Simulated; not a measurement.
# Ba2BiDyGe6, r2SCAN: a self-consistent calculation at fixed positions

Program: an electronic-structure code (development build), plane waves with its own PAW datasets. The cell is a known structure type with other elements put in, at an estimated volume. It was generated, and needn't be a real material.

## Input

Lengths are in Å, energies in eV and positions fractional. Keys for the starting density, mixing and convergence are left out.

```yaml
crystal:
  lattice:
    - [0.0, 4.686517, 4.686517]
    - [4.686517, 0.0, 4.686517]
    - [4.686517, 4.686517, 0.0]
  atoms:
    - { symbol: Ba, position: [0.25, 0.25, 0.25] }
    - { symbol: Ba, position: [0.75, 0.75, 0.75] }
    - { symbol: Bi, position: [0.0, 0.0, 0.0] }
    - { symbol: Dy, position: [0.5, 0.5, 0.5] }
    - { symbol: Ge, position: [0.758, 0.242, 0.242] }
    - { symbol: Ge, position: [0.242, 0.758, 0.242] }
    - { symbol: Ge, position: [0.242, 0.758, 0.758] }
    - { symbol: Ge, position: [0.758, 0.242, 0.758] }
    - { symbol: Ge, position: [0.242, 0.242, 0.758] }
    - { symbol: Ge, position: [0.758, 0.758, 0.242] }
kpoints:
  mp_grid: { grid: [4, 4, 4], shift: [0.0, 0.0, 0.0] }
magnetization:
  spin_polarized: false
scf:
  occupations: { method: gaussian, width: 0.011 }
  lower_state_search: standard
hamiltonian:
  pseudopotentials: { kind: paw }
  xc: r2scan
basis:
  ecutwfc: 500
```

## Result

- Free energy: -60757.3907 eV per cell, -6075.7391 eV per atom (its zero depends on the PAW datasets)
- Energy extrapolated to zero smearing: -60757.3894 eV per cell
- Valence electrons: 139
- k-points at the start of the run: 36 (the crystal's symmetry wasn't imposed)
- Spin: not polarised

Electrons near each atom are the smooth valence density's integral over a sphere (radii in Å: Ba 1.40, Bi 1.40, Dy 1.40, Ge 1.40). The spheres may overlap, only waves up to 11 Å⁻¹ are summed, and the values aren't ionic charges.

| Atom | Electrons |
|---|---|
| Ba 1 | 7.42 |
| Ba 2 | 7.42 |
| Bi 3 | 14.01 |
| Dy 4 | 18.70 |
| Ge 5 | 13.37 |
| Ge 6 | 13.37 |
| Ge 7 | 13.37 |
| Ge 8 | 13.37 |
| Ge 9 | 13.37 |
| Ge 10 | 13.37 |

Long-wave Fourier components of the smooth valence density, as its integral over the cell times exp(-iG·r), in electrons:

| h k l | d, Å | Re | Im |
|---|---|---|---|
| 0 0 1 | 5.412 | -1.51 | 0.00 |
| 0 1 0 | 5.412 | -1.51 | 0.00 |
| 1 0 0 | 5.412 | -1.51 | 0.00 |
| 1 1 1 | 5.412 | -1.51 | 0.00 |
| 0 1 1 | 4.686 | 38.6 | 0.00 |
| 1 0 1 | 4.686 | 38.6 | 0.00 |
| 1 1 0 | 4.686 | 38.6 | 0.00 |
| 0 1 -1 | 3.314 | 9.97 | 0.00 |
| 1 0 -1 | 3.314 | 9.97 | 0.00 |
| 1 1 2 | 3.314 | 9.97 | 0.00 |
| 1 2 1 | 3.314 | 9.97 | 0.00 |
| 1 -1 0 | 3.314 | 9.97 | 0.00 |
| 2 1 1 | 3.314 | 9.97 | 0.00 |
| 0 1 2 | 2.826 | -5.56 | 0.00 |

This state isn't known to be the ground state.
